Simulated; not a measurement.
# CuLi11Cl12, PBE +U: a self-consistent calculation at fixed positions

Program: an electronic-structure code (development build), plane waves with its own PAW datasets. The cell is a crystal's, with a point defect. It was generated, and needn't be a real material.

## Input

Lengths are in Å, energies in eV and positions fractional. Keys for the starting density, mixing and convergence are left out.

```yaml
crystal:
  lattice:
    - [0.0, 5.08939373, 5.08939373]
    - [5.08939373, 0.0, 5.08939373]
    - [7.63409059, 7.63409059, 0.0]
  atoms:
    - { symbol: Cu, position: [0.0, 0.0, 0.0], spin: 2.0 }
    - { symbol: Li, position: [0.0, 0.0, 0.333333333] }
    - { symbol: Li, position: [0.0, 0.0, 0.666666667] }
    - { symbol: Li, position: [0.0, 0.5, 0.0] }
    - { symbol: Li, position: [0.0, 0.5, 0.333333333] }
    - { symbol: Li, position: [0.0, 0.5, 0.666666667] }
    - { symbol: Li, position: [0.5, 0.0, 0.0] }
    - { symbol: Li, position: [0.5, 0.0, 0.333333333] }
    - { symbol: Li, position: [0.5, 0.0, 0.666666667] }
    - { symbol: Li, position: [0.5, 0.5, 0.0] }
    - { symbol: Li, position: [0.5, 0.5, 0.333333333] }
    - { symbol: Li, position: [0.5, 0.5, 0.666666667] }
    - { symbol: Cl, position: [0.25, 0.25, 0.166666667] }
    - { symbol: Cl, position: [0.25, 0.25, 0.5] }
    - { symbol: Cl, position: [0.25, 0.25, 0.833333333] }
    - { symbol: Cl, position: [0.25, 0.75, 0.166666667] }
    - { symbol: Cl, position: [0.25, 0.75, 0.5] }
    - { symbol: Cl, position: [0.25, 0.75, 0.833333333] }
    - { symbol: Cl, position: [0.75, 0.25, 0.166666667] }
    - { symbol: Cl, position: [0.75, 0.25, 0.5] }
    - { symbol: Cl, position: [0.75, 0.25, 0.833333333] }
    - { symbol: Cl, position: [0.75, 0.75, 0.166666667] }
    - { symbol: Cl, position: [0.75, 0.75, 0.5] }
    - { symbol: Cl, position: [0.75, 0.75, 0.833333333] }
kpoints:
  mp_grid: { grid: [3, 3, 2], shift: [0.5, 0.5, 0.5] }
magnetization:
  spin_polarized: true
scf:
  occupations: { method: fermi_dirac, width: 0.0548 }
hamiltonian:
  pseudopotentials: { kind: paw }
  xc: pbe
  hubbard:
    projectors: all-electron-ortho-atomic
    sites: [{ species: Cu, l: d, u_eff: 2.44 }]
basis:
  ecutwfc: 420
total_charge: 2
```

## Result

- Free energy: -21876.9567 eV per cell, -911.5399 eV per atom (its zero depends on the PAW datasets)
- Energy extrapolated to zero smearing: -21876.9076 eV per cell
- Valence electrons: 134
- k-points at the start of the run: 6
- Spin: collinear
- Total spin moment of the cell: about 1.7 μB

Electrons near each atom are the smooth valence density's integral over a sphere (radii in Å: Cu 1.40, Li 1.40, Cl 1.28). The spheres may overlap, only waves up to 11 Å⁻¹ are summed, and the values aren't ionic charges. The spin moments are the program's own, from other spheres that don't overlap.

| Atom | Electrons | Spin moment, μB |
|---|---|---|
| Cu 1 | 18.02 | 0.55 |
| Li 2 | 2.66 | 0.00 |
| Li 3 | 2.66 | 0.00 |
| Li 4 | 2.66 | 0.00 |
| Li 5 | 2.66 | 0.00 |
| Li 6 | 2.66 | 0.00 |
| Li 7 | 2.66 | 0.00 |
| Li 8 | 2.66 | 0.00 |
| Li 9 | 2.66 | 0.00 |
| Li 10 | 2.66 | 0.00 |
| Li 11 | 2.63 | 0.01 |
| Li 12 | 2.63 | 0.01 |
| Cl 13 | 6.23 | 0.02 |
| Cl 14 | 6.21 | 0.04 |
| Cl 15 | 6.20 | 0.12 |
| Cl 16 | 6.20 | 0.12 |
| Cl 17 | 6.20 | 0.06 |
| Cl 18 | 6.20 | 0.12 |
| Cl 19 | 6.20 | 0.12 |
| Cl 20 | 6.20 | 0.06 |
| Cl 21 | 6.20 | 0.12 |
| Cl 22 | 6.20 | 0.12 |
| Cl 23 | 6.21 | 0.04 |
| Cl 24 | 6.23 | 0.02 |

Eigenvalues of the Hubbard occupation matrices (spin up; spin down):

- Cu 1 3d: 1.00 1.00 1.00 1.00 1.00; 0.75 0.75 1.00 1.00 1.00

Long-wave Fourier components of the smooth valence density, as its integral over the cell times exp(-iG·r), in electrons:

| h k l | d, Å | Re | Im |
|---|---|---|---|
| 0 0 1 | 8.815 | 15.4 | 0.00 |
| 1 1 1 | 6.233 | 15.0 | 0.00 |
| 0 1 0 | 5.877 | 15.0 | 0.00 |
| 1 0 0 | 5.877 | 15.0 | 0.00 |
| 0 1 1 | 5.877 | 14.8 | 0.00 |
| 1 0 1 | 5.877 | 14.8 | 0.00 |
| 1 1 0 | 5.089 | 14.4 | 0.00 |
| 1 1 2 | 5.089 | 14.7 | 0.00 |
| 0 0 2 | 4.407 | 14.4 | 0.00 |
| 0 1 -1 | 4.276 | 14.2 | 0.00 |
| 1 0 -1 | 4.276 | 14.2 | 0.00 |
| 0 1 2 | 4.276 | 13.9 | 0.00 |
| 1 0 2 | 4.276 | 13.9 | 0.00 |
| 1 -1 0 | 3.599 | 13.5 | 0.00 |

This state isn't known to be the ground state.
